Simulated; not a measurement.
# Cs2Br6Cd2, PBE: a self-consistent calculation at fixed positions

Program: an electronic-structure code (development build), plane waves with its own PAW datasets. The cell is strained, with displaced atoms. It was generated, and needn't be a real material.

## Input

Lengths are in Å, energies in eV and positions fractional. Keys for the starting density, mixing and convergence are left out.

```yaml
crystal:
  lattice:
    - [7.804459, 0.037042, 0.034736]
    - [-3.87015, 6.8527, -0.068104]
    - [0.029721, -0.050126, 6.732027]
  atoms:
    - { symbol: Cs, position: [0.647148, 0.32966, 0.25643] }
    - { symbol: Cs, position: [0.344818, 0.686129, 0.739324] }
    - { symbol: Br, position: [0.180216, 0.846095, 0.257854] }
    - { symbol: Br, position: [0.335917, 0.161806, 0.758043] }
    - { symbol: Br, position: [0.16949, 0.331708, 0.24016] }
    - { symbol: Br, position: [0.823653, 0.17578, 0.748578] }
    - { symbol: Br, position: [0.671833, 0.842934, 0.229853] }
    - { symbol: Br, position: [0.850915, 0.680382, 0.736997] }
    - { symbol: Cd, position: [0.020682, 0.001249, 0.007896] }
    - { symbol: Cd, position: [0.011169, 0.020013, 0.501804] }
kpoints:
  mp_grid: { grid: [3, 3, 3], shift: [0.5, 0.0, 0.0] }
magnetization:
  spin_polarized: false
scf:
  occupations: { method: fermi_dirac }
  lower_state_search: "off"
hamiltonian:
  pseudopotentials: { kind: paw }
  xc: pbe
basis:
  ecutwfc: 420
```

## Result

- Free energy: -44562.2277 eV per cell, -4456.2228 eV per atom (its zero depends on the PAW datasets)
- Energy extrapolated to zero smearing: -44562.2277 eV per cell
- Valence electrons: 100
- k-points at the start of the run: 14
- Spin: not polarised

Electrons near each atom are the smooth valence density's integral over a sphere (radii in Å: Cs 1.40, Br 1.40, Cd 1.40). The spheres may overlap, only waves up to 11 Å⁻¹ are summed, and the values aren't ionic charges.

| Atom | Electrons |
|---|---|
| Cs 1 | 6.67 |
| Cs 2 | 6.67 |
| Br 3 | 6.08 |
| Br 4 | 6.08 |
| Br 5 | 6.08 |
| Br 6 | 6.05 |
| Br 7 | 6.05 |
| Br 8 | 6.06 |
| Cd 9 | 18.58 |
| Cd 10 | 18.54 |

Long-wave Fourier components of the smooth valence density, as its integral over the cell times exp(-iG·r), in electrons:

| h k l | d, Å | Re | Im |
|---|---|---|---|
| 0 1 0 | 6.870 | 37.3 | -2.42 |
| 1 0 0 | 6.814 | 33.8 | -4.09 |
| 1 -1 0 | 6.758 | 34.5 | -2.25 |
| 0 0 1 | 6.731 | -0.17 | -0.64 |
| 0 1 -1 | 4.844 | 2.58 | 1.83 |
| 1 -1 1 | 4.806 | 0.01 | -4.09 |
| 1 0 1 | 4.790 | -0.26 | -0.88 |
| 1 0 -1 | 4.788 | -0.61 | -1.00 |
| 0 1 1 | 4.773 | -1.12 | 0.82 |
| 1 -1 -1 | 4.734 | 1.43 | 0.23 |
| 1 1 0 | 3.967 | 31.2 | -4.88 |
| 1 -2 0 | 3.934 | 31.2 | 1.04 |
| 2 -1 0 | 3.902 | 30.8 | -4.05 |
| 0 2 0 | 3.435 | 13.4 | -2.51 |

This state isn't known to be the ground state.
